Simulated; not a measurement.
# B8Ni4Na4, PBE +U: a self-consistent calculation at fixed positions

Program: an electronic-structure code (development build), plane waves with its own PAW datasets. The cell is a known structure type with other elements put in, then strained and with its atoms displaced. It was generated, and needn't be a real material.

## Input

Lengths are in Å, energies in eV and positions fractional. Keys for the starting density, mixing and convergence are left out.

```yaml
crystal:
  lattice:
    - [0.001084, 5.713487, 0.028288]
    - [5.156131, -2.855734, 0.062271]
    - [-0.759134, 1.402343, -5.437219]
  atoms:
    - { symbol: B, position: [0.120398, 0.381288, 0.21277] }
    - { symbol: B, position: [0.136475, 0.882611, 0.213189] }
    - { symbol: B, position: [0.641606, 0.37944, 0.206299] }
    - { symbol: B, position: [0.635042, 0.879536, 0.206854] }
    - { symbol: B, position: [0.336365, 0.09878, 0.785385] }
    - { symbol: B, position: [0.368859, 0.624059, 0.7907] }
    - { symbol: B, position: [0.872254, 0.124491, 0.797844] }
    - { symbol: B, position: [0.858372, 0.611103, 0.806576] }
    - { symbol: Ni, position: [0.000532, 0.991344, 0.997335], spin: 2.0 }
    - { symbol: Ni, position: [0.997655, 0.494321, 0.00244], spin: 2.0 }
    - { symbol: Ni, position: [0.506407, 0.005177, 0.998437], spin: 2.0 }
    - { symbol: Ni, position: [0.495957, 0.501731, 0.979082], spin: 2.0 }
    - { symbol: Na, position: [0.241928, 0.250445, 0.512044] }
    - { symbol: Na, position: [0.224672, 0.740729, 0.513199] }
    - { symbol: Na, position: [0.746084, 0.257149, 0.504322] }
    - { symbol: Na, position: [0.755545, 0.736689, 0.490806] }
kpoints:
  mp_grid: { grid: [4, 4, 4], shift: [0.0, 0.5, 0.0] }
magnetization:
  spin_polarized: true
scf:
  occupations: { method: cold, width: 0.2309 }
hamiltonian:
  pseudopotentials: { kind: paw }
  xc: pbe
  hubbard:
    sites: [{ species: Ni, l: d, u_eff: 5.91 }]
    projectors: all-electron-ortho-atomic
basis:
  ecutwfc: 420
```

## Result

- Free energy: -30520.0875 eV per cell, -1907.5055 eV per atom (its zero depends on the PAW datasets)
- Energy extrapolated to zero smearing: -30520.0895 eV per cell
- Valence electrons: 132
- k-points at the start of the run: 32
- Spin: collinear, with every site's spin moment under 0.01 μB

Electrons near each atom are the smooth valence density's integral over a sphere (radii in Å: B 1.15, Ni 1.38, Na 1.40). The spheres may overlap, only waves up to 11 Å⁻¹ are summed, and the values aren't ionic charges.

| Atom | Electrons |
|---|---|
| B 1 | 2.69 |
| B 2 | 2.67 |
| B 3 | 2.67 |
| B 4 | 2.65 |
| B 5 | 2.73 |
| B 6 | 2.80 |
| B 7 | 2.73 |
| B 8 | 2.84 |
| Ni 9 | 18.65 |
| Ni 10 | 18.70 |
| Ni 11 | 18.51 |
| Ni 12 | 18.52 |
| Na 13 | 8.98 |
| Na 14 | 9.00 |
| Na 15 | 8.96 |
| Na 16 | 8.95 |

Long-wave Fourier components of the smooth valence density, as its integral over the cell times exp(-iG·r), in electrons:

| h k l | d, Å | Re | Im |
|---|---|---|---|
| 0 0 1 | 5.432 | 38.3 | 3.28 |
| 0 1 0 | 5.097 | -1.40 | 0.03 |
| 1 0 0 | 4.946 | 2.21 | 0.50 |
| 1 -1 0 | 4.791 | -0.22 | -1.73 |
| 1 -1 1 | 4.240 | -0.29 | 3.87 |
| 0 1 -1 | 4.037 | 0.95 | 1.40 |
| 1 0 1 | 3.954 | 0.52 | -1.40 |
| 0 1 1 | 3.462 | 1.75 | -1.11 |
| 1 0 -1 | 3.419 | -2.87 | 2.53 |
| 1 -1 -1 | 3.174 | -0.10 | -0.13 |
| 1 1 0 | 2.946 | 0.00 | 0.96 |
| 1 -2 0 | 2.848 | -1.13 | -3.25 |
| 1 -2 1 | 2.837 | -0.05 | -5.07 |
| 2 -1 0 | 2.769 | 0.40 | -2.48 |

This state isn't known to be the ground state.
